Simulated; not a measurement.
# O2Re2La2Ru2, RPBE: a self-consistent calculation at fixed positions

Program: an electronic-structure code (development build), plane waves with its own PAW datasets. The cell is a known structure type with other elements put in, at an estimated volume. It was generated, and needn't be a real material.

## Input

Lengths are in Å, energies in eV and positions fractional. Keys for the starting density, mixing and convergence are left out.

```yaml
crystal:
  lattice:
    - [3.84469269, 0.0, 0.0]
    - [0.0, 3.84469269, 0.0]
    - [0.0, 0.0, 8.19440751]
  atoms:
    - { symbol: O, position: [0.25, 0.75, 0.0] }
    - { symbol: O, position: [0.75, 0.25, 0.0] }
    - { symbol: Re, position: [0.25, 0.25, 0.661] }
    - { symbol: Re, position: [0.75, 0.75, 0.339] }
    - { symbol: La, position: [0.25, 0.25, 0.1478] }
    - { symbol: La, position: [0.75, 0.75, 0.8522] }
    - { symbol: Ru, position: [0.25, 0.75, 0.5] }
    - { symbol: Ru, position: [0.75, 0.25, 0.5] }
kpoints:
  mp_grid: { grid: [5, 5, 3], shift: [0.5, 0.5, 0.5] }
magnetization:
  spin_polarized: false
scf:
  occupations: { method: fermi_dirac, width: 0.1246 }
  lower_state_search: "off"
hamiltonian:
  pseudopotentials: { kind: paw }
  xc: rpbe
basis:
  ecutwfc: 420
```

## Result

- Free energy: -47189.0997 eV per cell, -5898.6375 eV per atom (its zero depends on the PAW datasets)
- Energy extrapolated to zero smearing: -47188.9004 eV per cell
- Valence electrons: 96
- k-points at the start of the run: 12
- Spin: not polarised

Electrons near each atom are the smooth valence density's integral over a sphere (radii in Å: O 0.95, Re 1.40, La 1.40, Ru 1.40). The spheres may overlap, only waves up to 11 Å⁻¹ are summed, and the values aren't ionic charges.

| Atom | Electrons |
|---|---|
| O 1 | 5.78 |
| O 2 | 5.78 |
| Re 3 | 14.39 |
| Re 4 | 14.39 |
| La 5 | 8.61 |
| La 6 | 8.61 |
| Ru 7 | 16.15 |
| Ru 8 | 16.15 |

Long-wave Fourier components of the smooth valence density, as its integral over the cell times exp(-iG·r), in electrons:

| h k l | d, Å | Re | Im |
|---|---|---|---|
| 0 0 1 | 8.194 | -21.4 | 0.00 |
| 0 0 2 | 4.097 | 21.7 | 0.00 |
| 0 1 1 | 3.481 | 7.81 | 0.00 |
| 0 1 -1 | 3.481 | -7.81 | 0.00 |
| 1 0 1 | 3.481 | 7.81 | 0.00 |
| 1 0 -1 | 3.481 | -7.81 | 0.00 |
| 0 1 2 | 2.804 | -20.9 | 0.00 |
| 0 1 -2 | 2.804 | 20.9 | 0.00 |
| 1 0 2 | 2.804 | -20.9 | 0.00 |
| 1 0 -2 | 2.804 | 20.9 | 0.00 |
| 0 0 3 | 2.732 | -0.56 | 0.00 |
| 1 1 0 | 2.719 | 4.51 | 0.00 |
| 1 -1 0 | 2.719 | -4.51 | 0.00 |
| 1 1 1 | 2.580 | -4.70 | 0.00 |

This state isn't known to be the ground state.
